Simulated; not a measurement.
# Cu4F8, r2SCAN +U: a self-consistent calculation at fixed positions

Program: an electronic-structure code (development build), plane waves with its own PAW datasets. The cell matches entry 1533167 of the Crystallography Open Database, at 1.033 times its volume per atom.

## Input

Lengths are in Å, energies in eV and positions fractional. Keys for the starting density, mixing and convergence are left out.

```yaml
crystal:
  lattice:
    - [3.3448704, 4.61852912, 0.0]
    - [-2.80048238, 4.61852912, 4.64058566]
    - [0.54438802, 0.0, 4.64058566]
  atoms:
    - { symbol: Cu, position: [0.0, 0.0, 0.0] }
    - { symbol: Cu, position: [0.5, 0.5, 0.5] }
    - { symbol: Cu, position: [0.0, 0.5, 0.0] }
    - { symbol: Cu, position: [0.5, 0.0, 0.5] }
    - { symbol: F, position: [0.12875, 0.16805, 0.12705] }
    - { symbol: F, position: [0.62875, 0.66805, 0.62705] }
    - { symbol: F, position: [0.16805, 0.62875, 0.57615] }
    - { symbol: F, position: [0.66805, 0.12875, 0.07615] }
    - { symbol: F, position: [0.37125, 0.33195, 0.37295] }
    - { symbol: F, position: [0.87125, 0.83195, 0.87295] }
    - { symbol: F, position: [0.33195, 0.87125, 0.92385] }
    - { symbol: F, position: [0.83195, 0.37125, 0.42385] }
kpoints:
  mp_grid: { grid: [4, 4, 5], shift: [0.0, 0.0, 0.0] }
magnetization:
  spin_polarized: true
scf:
  occupations: { method: tetrahedron }
hamiltonian:
  pseudopotentials: { kind: paw }
  xc: r2scan
  hubbard:
    projectors: all-electron-ortho-atomic
    sites: [{ species: Cu, l: d, u_eff: 6.06 }]
basis:
  ecutwfc: 500
```

## Result

- Free energy: -32998.9475 eV per cell, -2749.9123 eV per atom (its zero depends on the PAW datasets)
- Valence electrons: 132
- k-points at the start of the run: 42
- Spin: collinear
- Total spin moment of the cell: about 0.0 μB

Electrons near each atom are the smooth valence density's integral over a sphere (radii in Å: Cu 1.40, F 0.96). The spheres may overlap, only waves up to 11 Å⁻¹ are summed, and the values aren't ionic charges. The spin moments are the program's own, from other spheres that don't overlap.

| Atom | Electrons | Spin moment, μB |
|---|---|---|
| Cu 1 | 18.60 | -0.84 |
| Cu 2 | 18.60 | -0.84 |
| Cu 3 | 18.60 | 0.84 |
| Cu 4 | 18.60 | 0.84 |
| F 5 | 6.75 | 0.00 |
| F 6 | 6.75 | 0.00 |
| F 7 | 6.75 | 0.00 |
| F 8 | 6.75 | 0.00 |
| F 9 | 6.75 | 0.00 |
| F 10 | 6.75 | 0.00 |
| F 11 | 6.75 | 0.00 |
| F 12 | 6.75 | 0.00 |

Long-wave Fourier components of the smooth valence density, as its integral over the cell times exp(-iG·r), in electrons:

| h k l | d, Å | Re | Im |
|---|---|---|---|
| 1 0 -1 | 3.274 | 62.9 | 0.00 |
| 1 2 1 | 3.274 | 62.9 | 0.00 |
| 1 0 1 | 2.864 | 54.5 | 0.00 |
| 0 2 0 | 2.697 | 43.0 | 0.00 |
| 2 0 0 | 2.697 | 43.0 | 0.00 |
| 1 -2 -1 | 2.564 | 33.1 | 0.00 |
| 2 1 1 | 2.434 | -36.6 | 0.00 |
| 0 1 -1 | 2.434 | 36.6 | 0.00 |
| 0 2 2 | 2.320 | 19.3 | 0.00 |
| 2 2 0 | 2.309 | 19.7 | 0.00 |
| 0 3 1 | 2.241 | -29.7 | 0.00 |
| 2 -1 -1 | 2.241 | 29.7 | 0.00 |
| 1 -1 -2 | 2.073 | -17.3 | 0.00 |
| 1 3 2 | 2.073 | 17.3 | 0.00 |

This state isn't known to be the ground state.
